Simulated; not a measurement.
# Mg6Ir2Al2H6, r2SCAN +U: a self-consistent calculation at fixed positions

Program: an electronic-structure code (development build), plane waves with its own PAW datasets. The cell is a stack of two films. It was generated, and needn't be a real material.

## Input

Lengths are in Å, energies in eV and positions fractional. Keys for the starting density, mixing and convergence are left out.

```yaml
crystal:
  lattice:
    - [4.367284, 0.039996, -0.068432]
    - [-2.147709, 4.183737, 0.046809]
    - [-0.193452, 0.039625, 12.681776]
  atoms:
    - { symbol: Mg, position: [0.044244, 0.860689, 0.374452] }
    - { symbol: Mg, position: [0.369469, 0.539105, 0.052725] }
    - { symbol: Mg, position: [0.041634, 0.874334, 0.585027] }
    - { symbol: Mg, position: [0.348579, 0.518656, 0.263331] }
    - { symbol: Mg, position: [0.708005, 0.203527, 0.160723] }
    - { symbol: Mg, position: [0.698733, 0.217649, 0.481663] }
    - { symbol: Ir, position: [0.03075, 0.868496, 0.156406] }
    - { symbol: Ir, position: [0.386193, 0.53148, 0.481872] }
    - { symbol: Al, position: [0.857284, 0.317702, 0.947243] }
    - { symbol: Al, position: [0.194697, 0.976722, 0.803754] }
    - { symbol: H, position: [0.440767, 0.116005, 0.914467] }
    - { symbol: H, position: [0.476266, 0.294765, 0.731517] }
    - { symbol: H, position: [0.964181, 0.180284, 0.836168] }
    - { symbol: H, position: [0.935807, 0.817908, 0.698086] }
    - { symbol: H, position: [0.875457, 0.628923, 0.875812] }
    - { symbol: H, position: [0.394186, 0.747022, 0.76284] }
kpoints:
  mp_grid: { grid: [5, 4, 2], shift: [0.5, 0.5, 0.5] }
magnetization:
  spin_polarized: false
scf:
  occupations: { method: fermi_dirac }
  lower_state_search: "off"
hamiltonian:
  pseudopotentials: { kind: paw }
  xc: r2scan
  hubbard:
    projectors: all-electron-ortho-atomic
    sites: [{ species: Ir, l: d, u_eff: 3.26 }]
basis:
  ecutwfc: 500
```

## Result

- Free energy: -36626.6044 eV per cell, -2289.1628 eV per atom (its zero depends on the PAW datasets)
- Energy extrapolated to zero smearing: -36626.5535 eV per cell
- Valence electrons: 106
- k-points at the start of the run: 20
- Spin: not polarised

Electrons near each atom are the smooth valence density's integral over a sphere (radii in Å: Mg 1.40, Ir 1.40, Al 1.40, H 0.66). The spheres may overlap, only waves up to 11 Å⁻¹ are summed, and the values aren't ionic charges.

| Atom | Electrons |
|---|---|
| Mg 1 | 9.01 |
| Mg 2 | 9.06 |
| Mg 3 | 9.20 |
| Mg 4 | 9.03 |
| Mg 5 | 9.21 |
| Mg 6 | 9.20 |
| Ir 7 | 16.03 |
| Ir 8 | 16.07 |
| Al 9 | 2.30 |
| Al 10 | 2.46 |
| H 11 | 0.75 |
| H 12 | 0.64 |
| H 13 | 0.71 |
| H 14 | 0.79 |
| H 15 | 0.71 |
| H 16 | 0.63 |

Eigenvalues of the Hubbard occupation matrices (for one spin):

- Ir 7 5d: 0.87 0.89 0.89 0.90 0.91
- Ir 8 5d: 0.88 0.89 0.91 0.91 0.92

Long-wave Fourier components of the smooth valence density, as its integral over the cell times exp(-iG·r), in electrons:

| h k l | d, Å | Re | Im |
|---|---|---|---|
| 0 0 1 | 12.677 | -13.4 | -31.3 |
| 0 0 2 | 6.338 | 13.4 | -15.0 |
| 0 0 3 | 4.226 | -29.5 | -7.75 |
| 0 1 0 | 4.203 | -3.81 | 10.5 |
| 0 1 1 | 3.997 | 5.43 | 0.41 |
| 0 1 -1 | 3.982 | -1.77 | -5.51 |
| 1 0 0 | 3.903 | 4.48 | -12.0 |
| 1 -1 0 | 3.846 | 12.6 | -3.92 |
| 1 0 -1 | 3.756 | 5.31 | 4.04 |
| 1 -1 -1 | 3.712 | -5.73 | 5.55 |
| 1 0 1 | 3.704 | -2.33 | 0.49 |
| 1 -1 1 | 3.650 | -2.28 | -1.59 |
| 0 1 2 | 3.514 | -6.84 | -11.0 |
| 0 1 -2 | 3.493 | -13.5 | 4.22 |

This state isn't known to be the ground state.
